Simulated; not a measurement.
# Sr4F8, r2SCAN: a self-consistent calculation at fixed positions

Program: an electronic-structure code (development build), plane waves with its own PAW datasets. The cell is strained, with displaced atoms. It was generated, and needn't be a real material.

## Input

Lengths are in Å, energies in eV and positions fractional. Keys for the starting density, mixing and convergence are left out.

```yaml
crystal:
  lattice:
    - [-2.940405, -0.077785, 2.894795]
    - [2.666744, -5.595511, 2.776704]
    - [2.871392, 5.64459, 2.670214]
  atoms:
    - { symbol: Sr, position: [0.039195, 0.036801, 0.029554] }
    - { symbol: Sr, position: [0.990987, 0.514978, 0.486223] }
    - { symbol: Sr, position: [0.502456, 0.046428, 0.492744] }
    - { symbol: Sr, position: [0.507806, 0.521675, 0.983541] }
    - { symbol: F, position: [0.028221, 0.077789, 0.377405] }
    - { symbol: F, position: [0.918069, 0.637424, 0.914075] }
    - { symbol: F, position: [0.535033, 0.127569, 0.83247] }
    - { symbol: F, position: [0.440422, 0.627412, 0.339628] }
    - { symbol: F, position: [0.071088, 0.344266, 0.120718] }
    - { symbol: F, position: [0.956765, 0.881735, 0.62854] }
    - { symbol: F, position: [0.491021, 0.358993, 0.605011] }
    - { symbol: F, position: [0.483966, 0.870443, 0.098719] }
kpoints:
  mp_grid: { grid: [5, 3, 3], shift: [0.0, 0.5, 0.0] }
magnetization:
  spin_polarized: false
scf:
  occupations: { method: cold, width: 0.2761 }
  lower_state_search: "off"
hamiltonian:
  pseudopotentials: { kind: paw }
  xc: r2scan
basis:
  ecutwfc: 500
```

## Result

- Free energy: -20721.3638 eV per cell, -1726.7803 eV per atom (its zero depends on the PAW datasets)
- Energy extrapolated to zero smearing: -20721.3638 eV per cell
- Valence electrons: 96
- k-points at the start of the run: 23
- Spin: not polarised

Electrons near each atom are the smooth valence density's integral over a sphere (radii in Å: Sr 1.40, F 0.96). The spheres may overlap, only waves up to 11 Å⁻¹ are summed, and the values aren't ionic charges.

| Atom | Electrons |
|---|---|
| Sr 1 | 8.40 |
| Sr 2 | 8.06 |
| Sr 3 | 8.51 |
| Sr 4 | 8.35 |
| F 5 | 6.82 |
| F 6 | 6.81 |
| F 7 | 6.78 |
| F 8 | 6.76 |
| F 9 | 6.84 |
| F 10 | 6.75 |
| F 11 | 6.84 |
| F 12 | 6.80 |

Long-wave Fourier components of the smooth valence density, as the integral over the cell of the density times exp(-iG·r), in electrons:

| h k l | d, Å | Re | Im |
|---|---|---|---|
| 0 0 1 | 6.425 | 1.01 | -2.29 |
| 0 1 0 | 6.353 | 2.92 | -1.58 |
| 0 1 -1 | 5.617 | -4.19 | 2.57 |
| 1 0 0 | 4.123 | -1.40 | -1.75 |
| 0 1 1 | 3.883 | -0.26 | 3.88 |
| 1 0 -1 | 3.527 | 8.66 | 3.74 |
| 1 1 0 | 3.473 | -1.15 | 1.49 |
| 1 -1 0 | 3.445 | 6.11 | -1.00 |
| 1 0 1 | 3.416 | -8.59 | -2.83 |
| 0 1 -2 | 3.389 | 0.71 | 3.77 |
| 1 1 -1 | 3.386 | 18.1 | -7.26 |
| 0 2 -1 | 3.357 | -2.89 | 1.49 |
| 1 -1 1 | 3.265 | 23.0 | 3.38 |
| 0 0 2 | 3.212 | 20.7 | -0.93 |

This state isn't known to be the ground state.
